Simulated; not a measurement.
# PtZn4Au3, a composed functional: a self-consistent calculation at fixed positions

Program: an electronic-structure code (development build), plane waves with its own PAW datasets. The cell is a known structure type with other elements put in, then strained and with its atoms displaced. It was generated, and needn't be a real material.

## Input

Lengths are in Å, energies in eV and positions fractional. Keys for the starting density, mixing and convergence are left out.

```yaml
crystal:
  lattice:
    - [3.8466, 0.013852, 0.028283]
    - [0.013852, 3.836229, -0.007267]
    - [0.071546, -0.018383, 9.77126]
  atoms:
    - { symbol: Pt, position: [0.965503, 0.026516, 0.494752] }
    - { symbol: Zn, position: [0.005438, 0.452453, 0.112158] }
    - { symbol: Zn, position: [0.512211, 0.025262, 0.175736] }
    - { symbol: Zn, position: [0.029997, 0.475537, 0.836853] }
    - { symbol: Zn, position: [0.512245, 0.962543, 0.839766] }
    - { symbol: Au, position: [0.445517, 0.556228, 0.285689] }
    - { symbol: Au, position: [0.415529, 0.571147, 0.701627] }
    - { symbol: Au, position: [0.994094, 0.980719, 0.010893] }
kpoints:
  mp_grid: { grid: [5, 5, 2], shift: [0.0, 0.0, 0.5] }
magnetization:
  spin_polarized: false
scf:
  occupations: { method: fermi_dirac }
  lower_state_search: "off"
hamiltonian:
  pseudopotentials: { kind: paw }
  xc: { exchange: rpbe, correlation: none }
basis:
  ecutwfc: 420
```

## Result

- Free energy: -64629.8509 eV per cell, -8078.7314 eV per atom (its zero depends on the PAW datasets)
- Energy extrapolated to zero smearing: -64629.7932 eV per cell
- Valence electrons: 123
- k-points at the start of the run: 25
- Spin: not polarised

Electrons near each atom are the smooth valence density's integral over a sphere (radii in Å: Pt 1.40, Zn 1.40, Au 1.40). The spheres may overlap, only waves up to 11 Å⁻¹ are summed, and the values aren't ionic charges.

| Atom | Electrons |
|---|---|
| Pt 1 | 16.53 |
| Zn 2 | 12.50 |
| Zn 3 | 12.27 |
| Zn 4 | 12.38 |
| Zn 5 | 12.18 |
| Au 6 | 18.13 |
| Au 7 | 18.39 |
| Au 8 | 18.62 |

Long-wave Fourier components of the smooth valence density, as its integral over the cell times exp(-iG·r), in electrons:

| h k l | d, Å | Re | Im |
|---|---|---|---|
| 0 0 1 | 9.770 | 17.5 | -0.36 |
| 0 0 2 | 4.885 | -10.3 | -3.31 |
| 1 0 0 | 3.846 | 1.47 | -9.09 |
| 0 1 0 | 3.836 | 1.25 | 6.88 |
| 1 0 1 | 3.597 | 13.5 | 2.55 |
| 0 1 -1 | 3.575 | 9.30 | 1.84 |
| 0 1 1 | 3.566 | 0.03 | -4.59 |
| 1 0 -1 | 3.561 | 6.38 | -1.78 |
| 0 0 3 | 3.257 | -12.5 | -6.01 |
| 1 0 2 | 3.044 | 46.4 | 9.64 |
| 0 1 -2 | 3.023 | 37.8 | -9.81 |
| 0 1 2 | 3.011 | 32.3 | -6.52 |
| 1 0 -2 | 3.001 | 47.3 | 13.0 |
| 1 1 0 | 2.726 | 10.4 | 1.74 |

This state isn't known to be the ground state.
